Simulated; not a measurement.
# Ir2LiO5Ag3, r2SCAN: a self-consistent calculation at fixed positions

Program: an electronic-structure code (development build), plane waves with its own PAW datasets. The cell is a crystal's, with a point defect. It was generated, and needn't be a real material.

## Input

Lengths are in Å, energies in eV and positions fractional. Keys for the starting density, mixing and convergence are left out.

```yaml
crystal:
  lattice:
    - [2.630962, 4.622177, -0.029218]
    - [2.595482, -4.601677, 0.138817]
    - [1.649499, 0.121737, -5.929258]
  atoms:
    - { symbol: Ir, position: [0.366138, 0.678175, 0.992725] }
    - { symbol: Ir, position: [0.58951, 0.282403, 0.01085] }
    - { symbol: Li, position: [0.047768, 0.033174, 0.008332] }
    - { symbol: O, position: [0.43571, 0.414509, 0.784687] }
    - { symbol: O, position: [0.630494, 0.624476, 0.165349] }
    - { symbol: O, position: [0.739747, 0.073807, 0.85467] }
    - { symbol: O, position: [0.915601, 0.256187, 0.192215] }
    - { symbol: O, position: [0.117143, 0.744606, 0.807159] }
    - { symbol: Ag, position: [0.867513, 0.15096, 0.4731] }
    - { symbol: Ag, position: [0.169746, 0.823001, 0.495854] }
    - { symbol: Ag, position: [0.52063, 0.510213, 0.501461] }
kpoints:
  mp_grid: { grid: [4, 4, 3], shift: [0.0, 0.0, 0.5] }
magnetization:
  spin_polarized: false
scf:
  occupations: { method: fermi_dirac }
  lower_state_search: "off"
hamiltonian:
  pseudopotentials: { kind: paw }
  xc: r2scan
basis:
  ecutwfc: 500
```

## Result

- Free energy: -49745.7740 eV per cell, -4522.3431 eV per atom (its zero depends on the PAW datasets)
- Energy extrapolated to zero smearing: -49745.6867 eV per cell
- Valence electrons: 124
- k-points at the start of the run: 26
- Spin: not polarised

Electrons near each atom are the smooth valence density's integral over a sphere (radii in Å: Ir 1.40, Li 1.40, O 0.95, Ag 1.40). The spheres may overlap, only waves up to 11 Å⁻¹ are summed, and the values aren't ionic charges.

| Atom | Electrons |
|---|---|
| Ir 1 | 16.11 |
| Ir 2 | 16.16 |
| Li 3 | 3.38 |
| O 4 | 5.94 |
| O 5 | 5.74 |
| O 6 | 5.74 |
| O 7 | 5.82 |
| O 8 | 5.70 |
| Ag 9 | 18.72 |
| Ag 10 | 18.26 |
| Ag 11 | 18.92 |

Long-wave Fourier components of the smooth valence density, as its integral over the cell times exp(-iG·r), in electrons:

| h k l | d, Å | Re | Im |
|---|---|---|---|
| 0 0 1 | 5.959 | -7.42 | 1.42 |
| 1 -1 0 | 4.609 | -2.68 | 5.30 |
| 0 1 0 | 4.443 | -9.36 | -0.48 |
| 1 0 0 | 4.435 | -15.0 | 2.49 |
| 1 0 1 | 4.042 | -9.78 | -2.90 |
| 0 1 1 | 3.960 | -11.1 | -3.46 |
| 1 -1 1 | 3.714 | -4.58 | -0.22 |
| 1 -1 -1 | 3.581 | -14.5 | 2.42 |
| 0 1 -1 | 3.264 | -0.45 | -3.92 |
| 1 0 -1 | 3.214 | -24.1 | 4.94 |
| 0 0 2 | 2.980 | 44.3 | 6.15 |
| 1 0 2 | 2.796 | -9.14 | 0.25 |
| 0 1 2 | 2.740 | 0.46 | 9.28 |
| 1 -2 0 | 2.630 | -29.6 | 7.12 |

This state isn't known to be the ground state.
